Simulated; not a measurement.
# Tl2Bi2Cl2O4, a composed functional: a self-consistent calculation at fixed positions

Program: an electronic-structure code (development build), plane waves with its own PAW datasets. The cell is a known structure type with other elements put in, at an estimated volume. It was generated, and needn't be a real material.

## Input

Lengths are in Å, energies in eV and positions fractional. Keys for the starting density, mixing and convergence are left out.

```yaml
crystal:
  lattice:
    - [-5.601416, 0.0, 0.0]
    - [0.0, -5.549653, 0.0]
    - [2.800708, 0.0, 6.184254]
  atoms:
    - { symbol: Tl, position: [0.385, 0.75, 0.77] }
    - { symbol: Tl, position: [0.615, 0.25, 0.23] }
    - { symbol: Bi, position: [0.09, 0.75, 0.18] }
    - { symbol: Bi, position: [0.91, 0.25, 0.82] }
    - { symbol: Cl, position: [0.75, 0.75, 0.5] }
    - { symbol: Cl, position: [0.25, 0.25, 0.5] }
    - { symbol: O, position: [0.75, 0.0, 0.0] }
    - { symbol: O, position: [0.25, 0.5, 0.0] }
    - { symbol: O, position: [0.25, 0.0, 0.0] }
    - { symbol: O, position: [0.75, 0.5, 0.0] }
kpoints:
  mp_grid: { grid: [3, 2, 2], shift: [0, 0, 0] }
magnetization:
  spin_polarized: false
scf:
  occupations: { method: fermi_dirac }
hamiltonian:
  pseudopotentials: { kind: paw }
  xc: { preset: r2scan0, exx: 0.106 }
basis:
  ecutwfc: 500
```

## Result

The hybrid ran on the mesh above. Its free energy and density were then corrected to a 4×3×3 mesh, by adding the change that an r2SCAN run showed between the two meshes.

- Free energy: -52174.8193 eV per cell, -5217.4819 eV per atom (its zero depends on the PAW datasets)
- Valence electrons: 94
- k-points at the start of the run: 8
- Spin: not polarised

Electrons near each atom are the smooth valence density's integral over a sphere (radii in Å: Tl 1.40, Bi 1.40, Cl 1.28, O 0.95). The spheres may overlap, only waves up to 11 Å⁻¹ are summed, and the values aren't ionic charges.

| Atom | Electrons |
|---|---|
| Tl 1 | 11.09 |
| Tl 2 | 11.09 |
| Bi 3 | 12.65 |
| Bi 4 | 12.65 |
| Cl 5 | 6.17 |
| Cl 6 | 6.17 |
| O 7 | 5.63 |
| O 8 | 5.63 |
| O 9 | 5.63 |
| O 10 | 5.63 |

Long-wave Fourier components of the smooth valence density, as its integral over the cell times exp(-iG·r), in electrons:

| h k l | d, Å | Re | Im |
|---|---|---|---|
| 0 0 1 | 6.184 | 23.9 | 0.00 |
| 1 0 0 | 5.103 | 4.17 | 0.00 |
| 1 0 -1 | 5.103 | 4.17 | 0.00 |
| 0 1 1 | 4.130 | 0.59 | 0.00 |
| 0 1 -1 | 4.130 | -0.59 | 0.00 |
| 1 1 0 | 3.756 | 12.3 | 0.00 |
| 1 1 -1 | 3.756 | -12.3 | 0.00 |
| 1 -1 0 | 3.756 | -12.3 | 0.00 |
| 1 -1 -1 | 3.756 | 12.3 | 0.00 |
| 1 0 1 | 3.320 | 6.34 | 0.00 |
| 1 0 -2 | 3.320 | 6.34 | 0.00 |
| 0 0 2 | 3.092 | 1.57 | 0.00 |
| 1 1 1 | 2.849 | 32.0 | 0.00 |
| 1 1 -2 | 2.849 | -32.0 | 0.00 |

This state isn't known to be the ground state.
